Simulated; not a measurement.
# Yb2Cs2Se6Zn2, PBE: a self-consistent calculation at fixed positions

Program: an electronic-structure code (development build), plane waves with its own PAW datasets. The cell is strained, with displaced atoms. It was generated, and needn't be a real material.

## Input

Lengths are in Å, energies in eV and positions fractional. Keys for the starting density, mixing and convergence are left out.

```yaml
crystal:
  lattice:
    - [4.014103, -0.030589, -0.000852]
    - [2.066153, -8.297799, 0.09583]
    - [0.002253, 0.131787, -11.34622]
  atoms:
    - { symbol: Yb, position: [0.982975, 0.016342, 0.011007] }
    - { symbol: Yb, position: [0.04272, 0.996984, 0.479089] }
    - { symbol: Cs, position: [0.775744, 0.507194, 0.757521] }
    - { symbol: Cs, position: [0.174882, 0.48944, 0.262597] }
    - { symbol: Se, position: [0.392977, 0.231307, 0.93051] }
    - { symbol: Se, position: [0.632451, 0.757474, 0.437874] }
    - { symbol: Se, position: [0.66578, 0.748407, 0.052059] }
    - { symbol: Se, position: [0.34914, 0.233628, 0.551704] }
    - { symbol: Se, position: [0.003387, 0.884048, 0.778939] }
    - { symbol: Se, position: [0.969172, 0.098789, 0.244537] }
    - { symbol: Zn, position: [0.440494, 0.075057, 0.753677] }
    - { symbol: Zn, position: [0.558931, 0.920092, 0.251016] }
kpoints:
  mp_grid: { grid: [5, 2, 2], shift: [0.5, 0.0, 0.0] }
magnetization:
  spin_polarized: false
scf:
  occupations: { method: fermi_dirac }
  lower_state_search: "off"
hamiltonian:
  pseudopotentials: { kind: paw }
  xc: pbe
basis:
  ecutwfc: 420
```

## Result

- Free energy: -78398.2563 eV per cell, -6533.1880 eV per atom (its zero depends on the PAW datasets)
- Energy extrapolated to zero smearing: -78398.0303 eV per cell
- Valence electrons: 186
- k-points at the start of the run: 12
- Spin: not polarised

Electrons near each atom are the smooth valence density's integral over a sphere (radii in Å: Yb 1.40, Cs 1.40, Se 1.40, Zn 1.40). The spheres may overlap, only waves up to 11 Å⁻¹ are summed, and the values aren't ionic charges.

| Atom | Electrons |
|---|---|
| Yb 1 | 21.98 |
| Yb 2 | 21.98 |
| Cs 3 | 6.69 |
| Cs 4 | 6.69 |
| Se 5 | 15.10 |
| Se 6 | 15.05 |
| Se 7 | 14.92 |
| Se 8 | 15.00 |
| Se 9 | 15.01 |
| Se 10 | 15.17 |
| Zn 11 | 11.24 |
| Zn 12 | 11.26 |

Long-wave Fourier components of the smooth valence density, as its integral over the cell times exp(-iG·r), in electrons:

| h k l | d, Å | Re | Im |
|---|---|---|---|
| 0 0 1 | 11.344 | 3.13 | -4.20 |
| 0 1 0 | 8.280 | 77.1 | -0.25 |
| 0 1 -1 | 6.763 | -10.3 | 4.10 |
| 0 1 1 | 6.615 | 14.6 | -4.59 |
| 0 0 2 | 5.672 | 21.9 | 12.6 |
| 0 1 -2 | 4.731 | 17.1 | -6.84 |
| 0 1 2 | 4.630 | 10.7 | 3.91 |
| 0 2 0 | 4.140 | 12.7 | -6.71 |
| 0 2 -1 | 3.919 | 5.77 | 1.70 |
| 1 1 0 | 3.914 | -4.84 | -1.79 |
| 1 0 0 | 3.888 | 14.5 | 1.69 |
| 0 2 1 | 3.860 | -4.91 | -10.6 |
| 0 0 3 | 3.781 | -8.49 | -8.69 |
| 1 1 -1 | 3.706 | 22.3 | 13.2 |

This state isn't known to be the ground state.
